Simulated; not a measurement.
# Zr4O11Ba4, r2SCAN: a self-consistent calculation at fixed positions

Program: an electronic-structure code (development build), plane waves with its own PAW datasets. The cell is a crystal's, with a point defect. It was generated, and needn't be a real material.

## Input

Lengths are in Å, energies in eV and positions fractional. Keys for the starting density, mixing and convergence are left out.

```yaml
crystal:
  lattice:
    - [4.18174012, 4.18174012, 0.0]
    - [-4.18174012, 4.18174012, 0.0]
    - [0.0, 0.0, 8.36348024]
  atoms:
    - { symbol: Zr, position: [0.0, 0.0, 0.0] }
    - { symbol: Zr, position: [0.0, 0.0, 0.5] }
    - { symbol: Zr, position: [0.5, 0.5, 0.0], spin: 0.5 }
    - { symbol: Zr, position: [0.5, 0.5, 0.5], spin: 0.5 }
    - { symbol: O, position: [0.25, 0.75, 0.0] }
    - { symbol: O, position: [0.25, 0.75, 0.5] }
    - { symbol: O, position: [0.75, 0.25, 0.0] }
    - { symbol: O, position: [0.75, 0.25, 0.5] }
    - { symbol: O, position: [0.25, 0.25, 0.0] }
    - { symbol: O, position: [0.25, 0.25, 0.5] }
    - { symbol: O, position: [0.75, 0.75, 0.0] }
    - { symbol: O, position: [0.75, 0.75, 0.5] }
    - { symbol: O, position: [0.0, 0.0, 0.25] }
    - { symbol: O, position: [0.0, 0.0, 0.75] }
    - { symbol: O, position: [0.5, 0.5, 0.25] }
    - { symbol: Ba, position: [0.5, 0.0, 0.25] }
    - { symbol: Ba, position: [0.5, 0.0, 0.75] }
    - { symbol: Ba, position: [0.0, 0.5, 0.25] }
    - { symbol: Ba, position: [0.0, 0.5, 0.75] }
kpoints:
  mp_grid: { grid: [3, 3, 2], shift: [0.0, 0.0, 0.0] }
magnetization:
  spin_polarized: true
scf:
  occupations: { method: fermi_dirac, width: 0.0305 }
hamiltonian:
  pseudopotentials: { kind: paw }
  xc: r2scan
basis:
  ecutwfc: 500
total_charge: 1
```

## Result

- Free energy: -46941.1660 eV per cell, -2470.5877 eV per atom (its zero depends on the PAW datasets)
- Energy extrapolated to zero smearing: -46941.1649 eV per cell
- Valence electrons: 153
- k-points at the start of the run: 6
- Spin: collinear
- Total spin moment of the cell: about 1.0 μB

Electrons near each atom are the smooth valence density's integral over a sphere (radii in Å: Zr 1.40, O 0.95, Ba 1.40). The spheres may overlap, only waves up to 11 Å⁻¹ are summed, and the values aren't ionic charges. The spin moments are the program's own, from other spheres that don't overlap.

| Atom | Electrons | Spin moment, μB |
|---|---|---|
| Zr 1 | 10.39 | 0.00 |
| Zr 2 | 10.39 | 0.00 |
| Zr 3 | 10.26 | 0.04 |
| Zr 4 | 10.26 | 0.04 |
| O 5 | 5.75 | 0.01 |
| O 6 | 5.75 | 0.01 |
| O 7 | 5.75 | 0.01 |
| O 8 | 5.75 | 0.01 |
| O 9 | 5.75 | 0.01 |
| O 10 | 5.75 | 0.01 |
| O 11 | 5.75 | 0.01 |
| O 12 | 5.75 | 0.01 |
| O 13 | 5.76 | 0.00 |
| O 14 | 5.76 | 0.00 |
| O 15 | 5.73 | 0.04 |
| Ba 16 | 7.35 | 0.00 |
| Ba 17 | 7.36 | 0.03 |
| Ba 18 | 7.35 | 0.00 |
| Ba 19 | 7.36 | 0.03 |

Long-wave Fourier components of the smooth valence density, as its integral over the cell times exp(-iG·r), in electrons:

| h k l | d, Å | Re | Im |
|---|---|---|---|
| 0 0 1 | 8.364 | 0.00 | -5.91 |
| 0 1 0 | 5.914 | 5.77 | 0.00 |
| 1 0 0 | 5.914 | 5.77 | 0.00 |
| 0 1 1 | 4.829 | 0.00 | 5.53 |
| 0 1 -1 | 4.829 | 0.00 | -5.53 |
| 1 0 1 | 4.829 | 0.00 | 5.53 |
| 1 0 -1 | 4.829 | 0.00 | -5.53 |
| 0 0 2 | 4.182 | 36.1 | 0.00 |
| 1 1 0 | 4.182 | 25.4 | 0.00 |
| 1 -1 0 | 4.182 | 25.4 | 0.00 |
| 1 1 1 | 3.740 | 0.00 | -5.08 |
| 1 1 -1 | 3.740 | 0.00 | 5.08 |
| 1 -1 1 | 3.740 | 0.00 | -5.08 |
| 1 -1 -1 | 3.740 | 0.00 | 5.08 |

This state isn't known to be the ground state.
